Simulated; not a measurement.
# I2Pd2Mn2, PBE: a self-consistent calculation at fixed positions

Program: an electronic-structure code (development build), plane waves with its own PAW datasets. The cell is a known structure type with other elements put in, then strained and with its atoms displaced. It was generated, and needn't be a real material.

## Input

Lengths are in Å, energies in eV and positions fractional. Keys for the starting density, mixing and convergence are left out.

```yaml
crystal:
  lattice:
    - [4.257865, -0.007091, -0.024431]
    - [-0.007091, 4.338164, -0.067267]
    - [-0.040158, -0.110571, 7.128581]
  atoms:
    - { symbol: I, position: [0.224927, 0.21565, 0.635892] }
    - { symbol: I, position: [0.776162, 0.747935, 0.323798] }
    - { symbol: Pd, position: [0.292768, 0.266033, 0.175153] }
    - { symbol: Pd, position: [0.71834, 0.736197, 0.849971] }
    - { symbol: Mn, position: [0.737131, 0.252657, 0.973134] }
    - { symbol: Mn, position: [0.218531, 0.741136, 0.996483] }
kpoints:
  mp_grid: { grid: [4, 4, 3], shift: [0.0, 0.0, 0.0] }
magnetization:
  spin_polarized: false
scf:
  occupations: { method: fermi_dirac }
  lower_state_search: "off"
hamiltonian:
  pseudopotentials: { kind: paw }
  xc: pbe
basis:
  ecutwfc: 420
```

## Result

- Free energy: -36764.3522 eV per cell, -6127.3920 eV per atom (its zero depends on the PAW datasets)
- Energy extrapolated to zero smearing: -36764.1107 eV per cell
- Valence electrons: 100
- k-points at the start of the run: 26
- Spin: not polarised

Electrons near each atom are the smooth valence density's integral over a sphere (radii in Å: I 1.40, Pd 1.40, Mn 1.40). The spheres may overlap, only waves up to 11 Å⁻¹ are summed, and the values aren't ionic charges.

| Atom | Electrons |
|---|---|
| I 1 | 14.98 |
| I 2 | 14.99 |
| Pd 3 | 17.28 |
| Pd 4 | 17.52 |
| Mn 5 | 14.57 |
| Mn 6 | 14.52 |

Long-wave Fourier components of the smooth valence density, as its integral over the cell times exp(-iG·r), in electrons:

| h k l | d, Å | Re | Im |
|---|---|---|---|
| 0 0 1 | 7.126 | 28.0 | -0.87 |
| 0 1 0 | 4.337 | -1.01 | 0.28 |
| 1 0 0 | 4.258 | -1.11 | 0.40 |
| 0 1 -1 | 3.757 | -2.10 | 1.99 |
| 1 0 -1 | 3.674 | 0.65 | 3.70 |
| 0 1 1 | 3.654 | -5.35 | 6.42 |
| 1 0 1 | 3.637 | -8.38 | 4.88 |
| 0 0 2 | 3.563 | 2.11 | 3.86 |
| 1 -1 0 | 3.044 | 22.7 | -5.57 |
| 1 1 0 | 3.033 | -21.2 | 2.08 |
| 1 1 -1 | 2.821 | 8.69 | 0.52 |
| 1 -1 1 | 2.813 | -22.1 | -5.30 |
| 0 1 -2 | 2.796 | 33.2 | 1.40 |
| 1 -1 -1 | 2.785 | -15.0 | 2.55 |

This state isn't known to be the ground state.
